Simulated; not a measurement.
# ErRh, PBE: a self-consistent calculation at fixed positions

Program: an electronic-structure code (development build), plane waves with its own PAW datasets. The cell matches entry 1524190 of the Crystallography Open Database, at 1.000 times its volume per atom.

## Input

Lengths are in Å, energies in eV and positions fractional. Keys for the starting density, mixing and convergence are left out.

```yaml
crystal:
  lattice:
    - [3.36047178, 0.0, 0.0]
    - [0.0, 3.36047178, 0.0]
    - [0.0, 0.0, 3.36047178]
  atoms:
    - { symbol: Er, position: [0.0, 0.0, 0.0] }
    - { symbol: Rh, position: [0.5, 0.5, 0.5] }
kpoints:
  mp_grid: { grid: [5, 5, 5], shift: [0.0, 0.0, 0.0] }
magnetization:
  spin_polarized: true
scf:
  occupations: { method: fermi_dirac }
hamiltonian:
  pseudopotentials: { kind: paw }
  xc: pbe
basis:
  ecutwfc: 420
```

## Result

- Free energy: -18491.6446 eV per cell, -9245.8223 eV per atom (its zero depends on the PAW datasets)
- Energy extrapolated to zero smearing: -18491.6040 eV per cell
- Valence electrons: 39
- k-points at the start of the run: 63 (the crystal's symmetry wasn't imposed)
- Spin: collinear
- Total spin moment of the cell: about 2.8 μB

Electrons near each atom are the smooth valence density's integral over a sphere (radii in Å: Er 1.40, Rh 1.40). The spheres may overlap, only waves up to 11 Å⁻¹ are summed, and the values aren't ionic charges. The spin moments are the program's own, from other spheres that don't overlap.

| Atom | Electrons | Spin moment, μB |
|---|---|---|
| Er 1 | 20.09 | 2.72 |
| Rh 2 | 16.28 | 0.06 |

Long-wave Fourier components of the smooth valence density, as its integral over the cell times exp(-iG·r), in electrons:

| h k l | d, Å | Re | Im |
|---|---|---|---|
| 0 0 1 | 3.361 | 3.76 | 0.00 |
| 0 1 0 | 3.361 | 3.76 | 0.00 |
| 1 0 0 | 3.361 | 3.76 | 0.00 |
| 0 1 1 | 2.376 | 20.5 | 0.00 |
| 0 1 -1 | 2.376 | 20.5 | 0.00 |
| 1 0 1 | 2.376 | 20.5 | 0.00 |
| 1 0 -1 | 2.376 | 20.5 | 0.00 |
| 1 1 0 | 2.376 | 20.5 | 0.00 |
| 1 -1 0 | 2.376 | 20.5 | 0.00 |
| 1 1 1 | 1.940 | 3.51 | 0.00 |
| 1 1 -1 | 1.940 | 3.51 | 0.00 |
| 1 -1 1 | 1.940 | 3.51 | 0.00 |
| 1 -1 -1 | 1.940 | 3.51 | 0.00 |
| 0 0 2 | 1.680 | 12.9 | 0.00 |

This state isn't known to be the ground state. An open f shell has many self-consistent states, and a run often ends in a higher one.
